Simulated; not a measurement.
# SiNOH3, r2SCAN: a self-consistent calculation at fixed positions

Program: an electronic-structure code (development build), plane waves with its own PAW datasets. The system is an isolated atom, molecule or cluster in a periodic box.

## Input

Lengths are in Å, energies in eV and positions fractional. Keys for the starting density, mixing and convergence are left out.

```yaml
crystal:
  lattice:
    - [11.336296, 0.0, 0.0]
    - [0.0, 9.379065, 0.0]
    - [0.0, 0.0, 10.940668]
  atoms:
    - { symbol: Si, position: [0.555604814, 0.525093525, 0.469662286] }
    - { symbol: "N", position: [0.5112798, 0.492206822, 0.60235873] }
    - { symbol: O, position: [0.407440432, 0.414416807, 0.611397714] }
    - { symbol: H, position: [0.463084268, 0.522144429, 0.35526552] }
    - { symbol: H, position: [0.657132958, 0.585583193, 0.433557779] }
    - { symbol: H, position: [0.342867042, 0.510365492, 0.64473448] }
kpoints:
  mp_grid: { grid: [1, 1, 1], shift: [0.0, 0.0, 0.0] }
magnetization:
  spin_polarized: false
scf:
  occupations: { method: gaussian, width: 0.0368 }
  lower_state_search: "off"
hamiltonian:
  pseudopotentials: { kind: paw }
  xc: r2scan
basis:
  ecutwfc: 500
```

## Result

- Free energy: -1634.4767 eV per cell, -272.4128 eV per atom (its zero depends on the PAW datasets)
- Energy extrapolated to zero smearing: -1634.4767 eV per cell
- Valence electrons: 18
- k-points at the start of the run: 1
- Spin: not polarised

Electrons near each atom are the smooth valence density's integral over a sphere (radii in Å: Si 1.40, N 1.02, O 0.95, H 0.66). The spheres may overlap, only waves up to 11 Å⁻¹ are summed, and the values aren't ionic charges.

| Atom | Electrons |
|---|---|
| Si 1 | 4.58 |
| N 2 | 5.29 |
| O 3 | 5.77 |
| H 4 | 0.65 |
| H 5 | 0.81 |
| H 6 | 0.62 |

Long-wave Fourier components of the smooth valence density, as its integral over the cell times exp(-iG·r), in electrons:

| h k l | d, Å | Re | Im |
|---|---|---|---|
| 1 0 0 | 11.336 | -15.3 | -1.87 |
| 0 0 1 | 10.941 | -13.9 | 5.75 |
| 0 1 0 | 9.379 | -15.9 | -2.15 |
| 1 0 1 | 7.872 | 14.4 | -3.97 |
| 1 0 -1 | 7.872 | 9.16 | 5.95 |
| 1 1 0 | 7.226 | 11.4 | 3.41 |
| 1 -1 0 | 7.226 | 15.7 | -0.34 |
| 0 1 1 | 7.121 | 14.7 | -3.59 |
| 0 1 -1 | 7.121 | 9.83 | 6.54 |
| 1 1 1 | 6.030 | -12.9 | 1.43 |
| 1 1 -1 | 6.030 | -4.61 | -5.63 |
| 1 -1 1 | 6.030 | -12.4 | 5.75 |
| 1 -1 -1 | 6.030 | -12.0 | -4.71 |
| 2 0 0 | 5.668 | 8.99 | 3.05 |

This state isn't known to be the ground state.
